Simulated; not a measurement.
# Te4Zr2, HSE06: a self-consistent calculation at fixed positions

Program: an electronic-structure code (development build), plane waves with its own PAW datasets. The cell is a known structure type with other elements put in, then strained and with its atoms displaced. It was generated, and needn't be a real material.

## Input

Lengths are in Å, energies in eV and positions fractional. Keys for the starting density, mixing and convergence are left out.

```yaml
crystal:
  lattice:
    - [4.427265, -0.002916, -0.06129]
    - [2.219394, -8.76153, -0.041642]
    - [0.060826, -0.005523, -4.437063]
  atoms:
    - { symbol: Te, position: [0.755085, 0.489979, 0.741932] }
    - { symbol: Te, position: [0.238075, 0.5088, 0.239995] }
    - { symbol: Zr, position: [0.110844, 0.779043, 0.751868] }
    - { symbol: Zr, position: [0.896753, 0.210106, 0.244341] }
    - { symbol: Te, position: [0.443273, 0.123185, 0.744299] }
    - { symbol: Te, position: [0.548679, 0.895124, 0.253866] }
kpoints:
  mp_grid: { grid: [3, 1, 3], shift: [0, 0, 0] }
magnetization:
  spin_polarized: false
scf:
  occupations: { method: fermi_dirac }
hamiltonian:
  pseudopotentials: { kind: paw }
  xc: hse06
basis:
  ecutwfc: 420
```

## Result

The hybrid ran on the mesh above. Its free energy and density were then corrected to a 4×2×4 mesh, by adding the change that a PBE run showed between the two meshes.

- Free energy: -36309.6769 eV per cell, -6051.6128 eV per atom (its zero depends on the PAW datasets)
- Valence electrons: 88
- k-points at the start of the run: 5
- Spin: not polarised

Electrons near each atom are the smooth valence density's integral over a sphere (radii in Å: Te 1.40, Zr 1.40). The spheres may overlap, only waves up to 11 Å⁻¹ are summed, and the values aren't ionic charges.

| Atom | Electrons |
|---|---|
| Te 1 | 14.04 |
| Te 2 | 14.05 |
| Zr 3 | 9.64 |
| Zr 4 | 9.66 |
| Te 5 | 14.14 |
| Te 6 | 14.11 |

Long-wave Fourier components of the smooth valence density, as the integral over the cell of the density times exp(-iG·r), in electrons:

| h k l | d, Å | Re | Im |
|---|---|---|---|
| 0 1 0 | 8.760 | -2.67 | -1.25 |
| 0 0 1 | 4.436 | -0.19 | 0.01 |
| 0 2 0 | 4.380 | 12.5 | -1.24 |
| 1 1 0 | 4.293 | -9.72 | 0.85 |
| 1 0 0 | 4.290 | -8.99 | -0.86 |
| 0 1 1 | 3.961 | 1.16 | -1.35 |
| 0 1 -1 | 3.953 | -2.30 | 1.40 |
| 1 2 0 | 3.530 | -17.1 | 0.54 |
| 1 -1 0 | 3.525 | -19.1 | -0.56 |
| 1 1 1 | 3.128 | 5.20 | 1.59 |
| 1 0 1 | 3.125 | -4.70 | -1.42 |
| 0 2 1 | 3.120 | 11.6 | -2.65 |
| 0 2 -1 | 3.113 | -12.0 | 2.46 |
| 1 0 -1 | 3.044 | 6.29 | -0.51 |

This state isn't known to be the ground state.
